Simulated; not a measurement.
# Ti3Gd3Pt3, BLYP: a self-consistent calculation at fixed positions

Program: an electronic-structure code (development build), plane waves with its own PAW datasets. The cell is a known structure type with other elements put in, at an estimated volume. It was generated, and needn't be a real material.

## Input

Lengths are in Å, energies in eV and positions fractional. Keys for the starting density, mixing and convergence are left out.

```yaml
crystal:
  lattice:
    - [7.38854557, 0.0, 0.0]
    - [-3.69427278, 6.39867091, 0.0]
    - [0.0, 0.0, 4.09493564]
  atoms:
    - { symbol: Ti, position: [0.7553, 0.0, 0.5] }
    - { symbol: Ti, position: [0.2447, 0.2447, 0.5] }
    - { symbol: Ti, position: [0.0, 0.7553, 0.5] }
    - { symbol: Gd, position: [0.41136, 0.0, 0.0] }
    - { symbol: Gd, position: [0.58864, 0.58864, 0.0] }
    - { symbol: Gd, position: [0.0, 0.41136, 0.0] }
    - { symbol: Pt, position: [0.0, 0.0, 0.0] }
    - { symbol: Pt, position: [0.3333, 0.6667, 0.5] }
    - { symbol: Pt, position: [0.6667, 0.3333, 0.5] }
kpoints:
  mp_grid: { grid: [3, 3, 5], shift: [0.0, 0.0, 0.0] }
magnetization:
  spin_polarized: false
scf:
  occupations: { method: fermi_dirac, width: 0.0349 }
  lower_state_search: "off"
hamiltonian:
  pseudopotentials: { kind: paw }
  xc: blyp
basis:
  ecutwfc: 420
```

## Result

- Free energy: -73211.9140 eV per cell, -8134.6571 eV per atom (its zero depends on the PAW datasets)
- Energy extrapolated to zero smearing: -73211.8459 eV per cell
- Valence electrons: 144
- k-points at the start of the run: 12
- Spin: not polarised

Electrons near each atom are the smooth valence density's integral over a sphere (radii in Å: Ti 1.40, Gd 1.40, Pt 1.40). The spheres may overlap, only waves up to 11 Å⁻¹ are summed, and the values aren't ionic charges.

| Atom | Electrons |
|---|---|
| Ti 1 | 10.80 |
| Ti 2 | 10.81 |
| Ti 3 | 10.80 |
| Gd 4 | 15.94 |
| Gd 5 | 15.93 |
| Gd 6 | 15.94 |
| Pt 7 | 17.14 |
| Pt 8 | 17.07 |
| Pt 9 | 17.07 |

Long-wave Fourier components of the smooth valence density, as its integral over the cell times exp(-iG·r), in electrons:

| h k l | d, Å | Re | Im |
|---|---|---|---|
| 0 1 0 | 6.399 | 0.37 | 0.00 |
| 1 0 0 | 6.399 | 0.37 | 0.00 |
| 1 -1 0 | 6.399 | 0.35 | 0.00 |
| 0 0 1 | 4.095 | -1.38 | 0.00 |
| 1 1 0 | 3.694 | 15.2 | -7.94 |
| 1 -2 0 | 3.694 | 15.2 | -7.93 |
| 2 -1 0 | 3.694 | 15.2 | 7.93 |
| 0 1 1 | 3.449 | 7.68 | 0.00 |
| 0 1 -1 | 3.449 | 7.68 | 0.00 |
| 1 0 1 | 3.449 | 7.68 | 0.00 |
| 1 0 -1 | 3.449 | 7.68 | 0.00 |
| 1 -1 1 | 3.449 | 7.68 | 0.00 |
| 1 -1 -1 | 3.449 | 7.68 | 0.00 |
| 0 2 0 | 3.199 | 13.3 | 0.00 |

A later search on this cell and these settings reached a state 22 meV per atom lower, so the state above isn't the ground state.
